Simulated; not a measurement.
# H6Cs2Be2, revPBE: a self-consistent calculation at fixed positions

Program: an electronic-structure code (development build), plane waves with its own PAW datasets. The cell is strained, with displaced atoms. It was generated, and needn't be a real material.

## Input

Lengths are in Å, energies in eV and positions fractional. Keys for the starting density, mixing and convergence are left out.

```yaml
crystal:
  lattice:
    - [5.007882, 0.055082, -0.014924]
    - [0.064149, 5.876096, 0.169098]
    - [-2.399938, 0.186427, 7.54134]
  atoms:
    - { symbol: H, position: [0.896855, 0.238513, 0.63184] }
    - { symbol: H, position: [0.072777, 0.744868, 0.348238] }
    - { symbol: Cs, position: [0.185372, 0.751621, 0.787964] }
    - { symbol: Cs, position: [0.826344, 0.229623, 0.228065] }
    - { symbol: H, position: [0.699883, 0.449114, 0.823059] }
    - { symbol: H, position: [0.300055, 0.943133, 0.166115] }
    - { symbol: H, position: [0.290502, 0.55842, 0.176192] }
    - { symbol: H, position: [0.68033, 0.041924, 0.827522] }
    - { symbol: Be, position: [0.765107, 0.243428, 0.755099] }
    - { symbol: Be, position: [0.233139, 0.713612, 0.249148] }
kpoints:
  mp_grid: { grid: [4, 3, 3], shift: [0.0, 0.5, 0.5] }
magnetization:
  spin_polarized: false
scf:
  occupations: { method: cold, width: 0.0908 }
  lower_state_search: "off"
hamiltonian:
  pseudopotentials: { kind: paw }
  xc: revpbe
basis:
  ecutwfc: 420
```

## Result

- Free energy: -11638.5169 eV per cell, -1163.8517 eV per atom (its zero depends on the PAW datasets)
- Energy extrapolated to zero smearing: -11638.5169 eV per cell
- Valence electrons: 28
- k-points at the start of the run: 19
- Spin: not polarised

Electrons near each atom are the smooth valence density's integral over a sphere (radii in Å: H 0.66, Cs 1.40, Be 1.31). The spheres may overlap, only waves up to 11 Å⁻¹ are summed, and the values aren't ionic charges.

| Atom | Electrons |
|---|---|
| H 1 | 0.73 |
| H 2 | 0.74 |
| Cs 3 | 6.70 |
| Cs 4 | 6.70 |
| H 5 | 0.71 |
| H 6 | 0.67 |
| H 7 | 0.80 |
| H 8 | 0.70 |
| Be 9 | 2.30 |
| Be 10 | 2.50 |

Long-wave Fourier components of the smooth valence density, as its integral over the cell times exp(-iG·r), in electrons:

| h k l | d, Å | Re | Im |
|---|---|---|---|
| 0 0 1 | 7.525 | 3.45 | -0.21 |
| 0 1 0 | 5.868 | 0.72 | 0.16 |
| 1 0 0 | 4.765 | 5.48 | -0.07 |
| 0 1 1 | 4.761 | -5.76 | 0.47 |
| 1 0 -1 | 4.737 | -4.19 | 0.01 |
| 0 1 -1 | 4.504 | 5.77 | 0.92 |
| 1 1 0 | 3.770 | 11.8 | 0.60 |
| 0 0 2 | 3.762 | -12.5 | 0.71 |
| 1 1 -1 | 3.690 | 3.12 | 0.25 |
| 1 -1 -1 | 3.682 | -4.65 | 0.11 |
| 1 -1 0 | 3.632 | -11.2 | 0.82 |
| 1 0 1 | 3.562 | 0.67 | -1.17 |
| 1 0 -2 | 3.526 | -3.66 | -0.24 |
| 0 1 2 | 3.253 | -3.43 | -0.22 |

This state isn't known to be the ground state.
